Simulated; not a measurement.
# CuSe2, a composed functional: a self-consistent calculation at fixed positions

Program: an electronic-structure code (development build), plane waves with its own PAW datasets. The cell is a known structure type with other elements put in, at an estimated volume. It was generated, and needn't be a real material.

## Input

Lengths are in Å, energies in eV and positions fractional. Keys for the starting density, mixing and convergence are left out.

```yaml
crystal:
  lattice:
    - [3.556214, 0.0, 0.0]
    - [-1.778107, 3.079772, 0.0]
    - [0.0, 0.0, 5.429741]
  atoms:
    - { symbol: Cu, position: [0.0, 0.0, 0.0], spin: 1.0 }
    - { symbol: Se, position: [0.6667, 0.3333, 0.2639] }
    - { symbol: Se, position: [0.3333, 0.6667, 0.7361] }
kpoints:
  mp_grid: { grid: [4, 4, 2], shift: [0, 0, 0] }
magnetization:
  spin_polarized: true
scf:
  occupations: { method: fermi_dirac, width: 0.0474 }
hamiltonian:
  pseudopotentials: { kind: paw }
  xc:
    exchange: pbe
    correlation: pbe
    exx: { coeff: 0.358, omega: 0.185 }
basis:
  ecutwfc: 420
```

## Result

The hybrid ran on the mesh above. Its free energy and density were then corrected to a 6×6×4 mesh, by adding the change that a PBE run showed between the two meshes.

- Free energy: -17565.0841 eV per cell, -5855.0280 eV per atom (its zero depends on the PAW datasets)
- Valence electrons: 51
- k-points at the start of the run: 14
- Spin: collinear
- Total spin moment of the cell: about 0.3 μB

Electrons near each atom are the smooth valence density's integral over a sphere (radii in Å: Cu 1.40, Se 1.40). The spheres may overlap, only waves up to 11 Å⁻¹ are summed, and the values aren't ionic charges. The spin moments are the program's own, from other spheres that don't overlap.

| Atom | Electrons | Spin moment, μB |
|---|---|---|
| Cu 1 | 18.69 | 0.10 |
| Se 2 | 14.81 | 0.07 |
| Se 3 | 14.81 | 0.07 |

Long-wave Fourier components of the smooth valence density, as the integral over the cell of the density times exp(-iG·r), in electrons:

| h k l | d, Å | Re | Im |
|---|---|---|---|
| 0 0 1 | 5.430 | 14.9 | 0.00 |
| 1 0 0 | 3.080 | 3.77 | 0.00 |
| 0 1 0 | 3.080 | 3.77 | 0.00 |
| 1 -1 0 | 3.080 | 3.76 | 0.00 |
| 0 0 2 | 2.715 | -6.05 | 0.00 |
| 1 0 1 | 2.679 | 31.9 | 0.00 |
| 1 0 -1 | 2.679 | -2.58 | 0.00 |
| 0 1 1 | 2.679 | -2.58 | 0.00 |
| 0 1 -1 | 2.679 | 31.9 | 0.00 |
| 1 -1 1 | 2.679 | -2.58 | 0.00 |
| 1 -1 -1 | 2.679 | 31.8 | 0.00 |
| 0 1 2 | 2.037 | 21.7 | 0.00 |
| 0 1 -2 | 2.037 | 17.0 | 0.00 |
| 1 0 2 | 2.037 | 17.0 | 0.00 |

This state isn't known to be the ground state. The atoms' spin moments are those before the correction to the finer mesh.
